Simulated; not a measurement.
# Sb2PrRhNi, PBE: a self-consistent calculation at fixed positions

Program: an electronic-structure code (development build), plane waves with its own PAW datasets. The cell is a crystal's, with a point defect. It was generated, and needn't be a real material.

## Input

Lengths are in Å, energies in eV and positions fractional. Keys for the starting density, mixing and convergence are left out.

```yaml
crystal:
  lattice:
    - [-0.027585, 4.514567, -0.032965]
    - [4.508758, -0.027585, -0.010757]
    - [2.252785, 2.280872, -4.97244]
  atoms:
    - { symbol: Sb, position: [0.382437, 0.368758, 0.258137] }
    - { symbol: Sb, position: [0.652627, 0.620054, 0.757752] }
    - { symbol: Pr, position: [0.999957, 0.022781, 0.004446] }
    - { symbol: Rh, position: [0.749453, 0.261174, 0.506973] }
    - { symbol: Ni, position: [0.254766, 0.753769, 0.509578] }
kpoints:
  mp_grid: { grid: [5, 5, 4], shift: [0.5, 0.0, 0.0] }
magnetization:
  spin_polarized: false
scf:
  occupations: { method: fermi_dirac }
  lower_state_search: "off"
hamiltonian:
  pseudopotentials: { kind: paw }
  xc: pbe
basis:
  ecutwfc: 420
```

## Result

- Free energy: -32147.8690 eV per cell, -6429.5738 eV per atom (its zero depends on the PAW datasets)
- Energy extrapolated to zero smearing: -32147.6250 eV per cell
- Valence electrons: 78
- k-points at the start of the run: 51
- Spin: not polarised

Electrons near each atom are the smooth valence density's integral over a sphere (radii in Å: Sb 1.40, Pr 1.40, Rh 1.40, Ni 1.38). The spheres may overlap, only waves up to 11 Å⁻¹ are summed, and the values aren't ionic charges.

| Atom | Electrons |
|---|---|
| Sb 1 | 13.52 |
| Sb 2 | 13.52 |
| Pr 3 | 10.38 |
| Rh 4 | 16.50 |
| Ni 5 | 17.69 |

Long-wave Fourier components of the smooth valence density, as its integral over the cell times exp(-iG·r), in electrons:

| h k l | d, Å | Re | Im |
|---|---|---|---|
| 0 0 1 | 4.950 | -21.2 | 1.34 |
| 1 0 1 | 4.130 | -7.47 | 4.54 |
| 0 1 1 | 4.111 | -7.53 | -3.35 |
| 0 1 0 | 4.095 | -8.16 | 0.52 |
| 1 0 0 | 4.084 | -6.97 | -0.57 |
| 1 -1 0 | 3.210 | -0.94 | -2.59 |
| 1 1 1 | 3.171 | -0.89 | -0.49 |
| 1 -1 1 | 2.702 | 28.3 | -0.18 |
| 1 1 2 | 2.687 | 27.9 | -4.83 |
| 1 -1 -1 | 2.684 | 26.1 | 2.75 |
| 1 0 2 | 2.683 | 14.0 | -5.54 |
| 0 1 2 | 2.669 | 16.1 | 1.53 |
| 0 1 -1 | 2.657 | 16.5 | -2.77 |
| 1 1 0 | 2.653 | 25.8 | -1.90 |

This state isn't known to be the ground state.
